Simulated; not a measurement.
# O4N4Nb4, r2SCAN: a self-consistent calculation at fixed positions

Program: an electronic-structure code (development build), plane waves with its own PAW datasets. The cell is disordered. It was generated, and needn't be a real material.

## Input

Lengths are in Å, energies in eV and positions fractional. Keys for the starting density, mixing and convergence are left out.

```yaml
crystal:
  lattice:
    - [4.58969, 0.265281, -0.206205]
    - [-0.228119, 5.468987, 0.156793]
    - [-0.258883, -0.559847, 5.14276]
  atoms:
    - { symbol: O, position: [0.931343, 0.037858, 0.368501] }
    - { symbol: O, position: [0.899117, 0.866891, 0.605365] }
    - { symbol: O, position: [0.427354, 0.017607, 0.70373] }
    - { symbol: O, position: [0.633412, 0.399756, 0.327546] }
    - { symbol: "N", position: [0.689261, 0.159592, 0.568701] }
    - { symbol: "N", position: [0.310241, 0.384224, 0.166024] }
    - { symbol: "N", position: [0.557022, 0.949655, 0.121091] }
    - { symbol: "N", position: [0.388785, 0.138815, 0.346359] }
    - { symbol: Nb, position: [0.116387, 0.755754, 0.089697] }
    - { symbol: Nb, position: [0.07556, 0.411699, 0.539863] }
    - { symbol: Nb, position: [0.585979, 0.635835, 0.777535] }
    - { symbol: Nb, position: [0.873023, 0.226603, 0.995795] }
kpoints:
  mp_grid: { grid: [4, 4, 4], shift: [0.0, 0.5, 0.0] }
magnetization:
  spin_polarized: false
scf:
  occupations: { method: gaussian, width: 0.0408 }
  lower_state_search: "off"
hamiltonian:
  pseudopotentials: { kind: paw }
  xc: r2scan
basis:
  ecutwfc: 500
```

## Result

- Free energy: -22044.1980 eV per cell, -1837.0165 eV per atom (its zero depends on the PAW datasets)
- Energy extrapolated to zero smearing: -22044.1948 eV per cell
- Valence electrons: 96
- k-points at the start of the run: 32
- Spin: not polarised

Electrons near each atom are the smooth valence density's integral over a sphere (radii in Å: O 0.95, N 1.02, Nb 1.40). The spheres may overlap, only waves up to 11 Å⁻¹ are summed, and the values aren't ionic charges.

| Atom | Electrons |
|---|---|
| O 1 | 5.74 |
| O 2 | 5.59 |
| O 3 | 5.56 |
| O 4 | 5.72 |
| N 5 | 4.84 |
| N 6 | 4.88 |
| N 7 | 4.72 |
| N 8 | 4.76 |
| Nb 9 | 11.27 |
| Nb 10 | 11.46 |
| Nb 11 | 11.37 |
| Nb 12 | 11.43 |

Long-wave Fourier components of the smooth valence density, as the integral over the cell of the density times exp(-iG·r), in electrons:

| h k l | d, Å | Re | Im |
|---|---|---|---|
| 0 1 0 | 5.459 | 2.21 | -7.04 |
| 0 0 1 | 5.138 | -2.24 | -1.22 |
| 1 0 0 | 4.579 | 4.74 | 6.56 |
| 0 1 -1 | 3.893 | 8.17 | 9.76 |
| 0 1 1 | 3.607 | -7.95 | 5.68 |
| 1 0 -1 | 3.601 | 5.47 | 3.18 |
| 1 1 0 | 3.520 | 4.06 | 2.68 |
| 1 -1 0 | 3.496 | -4.80 | 5.09 |
| 1 0 1 | 3.261 | -7.17 | -6.11 |
| 1 1 -1 | 3.091 | -0.85 | 2.29 |
| 1 -1 -1 | 2.928 | -0.40 | -0.59 |
| 1 -1 1 | 2.854 | -10.6 | 2.33 |
| 1 1 1 | 2.747 | 16.9 | -10.6 |
| 0 2 0 | 2.730 | -0.20 | 2.61 |

This state isn't known to be the ground state.
